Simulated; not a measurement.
# LaB6Ba2Ru, revPBE: a self-consistent calculation at fixed positions

Program: an electronic-structure code (development build), plane waves with its own PAW datasets. The cell is a known structure type with other elements put in, at an estimated volume. It was generated, and needn't be a real material.

## Input

Lengths are in Å, energies in eV and positions fractional. Keys for the starting density, mixing and convergence are left out.

```yaml
crystal:
  lattice:
    - [2.94671529, 2.99698763, 4.20839488]
    - [2.94984102, -2.97644081, 4.20839488]
    - [5.94503422, 0.0, 0.0]
  atoms:
    - { symbol: La, position: [0.5, 0.5, 0.0] }
    - { symbol: B, position: [0.207, 0.749, 0.296] }
    - { symbol: B, position: [0.793, 0.251, 0.704] }
    - { symbol: B, position: [0.803, 0.247, 0.236] }
    - { symbol: B, position: [0.197, 0.753, 0.764] }
    - { symbol: Ba, position: [0.752, 0.74, 0.258] }
    - { symbol: Ba, position: [0.248, 0.26, 0.742] }
    - { symbol: Ru, position: [0.0, 0.0, 0.5] }
    - { symbol: B, position: [0.262, 0.188, 0.278] }
    - { symbol: B, position: [0.738, 0.812, 0.722] }
kpoints:
  mp_grid: { grid: [4, 4, 4], shift: [0.0, 0.0, 0.0] }
magnetization:
  spin_polarized: false
scf:
  occupations: { method: tetrahedron }
  lower_state_search: "off"
hamiltonian:
  pseudopotentials: { kind: paw }
  xc: revpbe
basis:
  ecutwfc: 420
```

## Result

- Free energy: -24979.7990 eV per cell, -2497.9799 eV per atom (its zero depends on the PAW datasets)
- Valence electrons: 65
- k-points at the start of the run: 36
- Spin: not polarised

Electrons near each atom are the smooth valence density's integral over a sphere (radii in Å: La 1.40, B 1.15, Ba 1.40, Ru 1.40). The spheres may overlap, only waves up to 11 Å⁻¹ are summed, and the values aren't ionic charges.

| Atom | Electrons |
|---|---|
| La 1 | 9.08 |
| B 2 | 2.85 |
| B 3 | 2.85 |
| B 4 | 2.82 |
| B 5 | 2.82 |
| Ba 6 | 7.58 |
| Ba 7 | 7.58 |
| Ru 8 | 16.58 |
| B 9 | 2.86 |
| B 10 | 2.86 |

Long-wave Fourier components of the smooth valence density, as its integral over the cell times exp(-iG·r), in electrons:

| h k l | d, Å | Re | Im |
|---|---|---|---|
| 1 0 0 | 4.877 | 8.05 | 0.00 |
| 0 0 1 | 4.869 | -7.87 | 0.00 |
| 0 1 0 | 4.866 | 6.49 | 0.00 |
| 1 1 1 | 4.843 | -7.22 | 0.00 |
| 0 1 1 | 4.215 | -11.5 | 0.00 |
| 1 0 1 | 4.213 | -11.5 | 0.00 |
| 1 1 0 | 4.208 | 11.3 | 0.00 |
| 1 0 -1 | 2.987 | -17.9 | 0.00 |
| 1 -1 0 | 2.987 | 17.7 | 0.00 |
| 0 1 -1 | 2.981 | -18.0 | 0.00 |
| 2 1 1 | 2.974 | -18.0 | 0.00 |
| 1 1 2 | 2.973 | 17.8 | 0.00 |
| 1 2 1 | 2.969 | -17.9 | 0.00 |
| 1 -1 -1 | 2.548 | -4.38 | 0.00 |

This state isn't known to be the ground state.
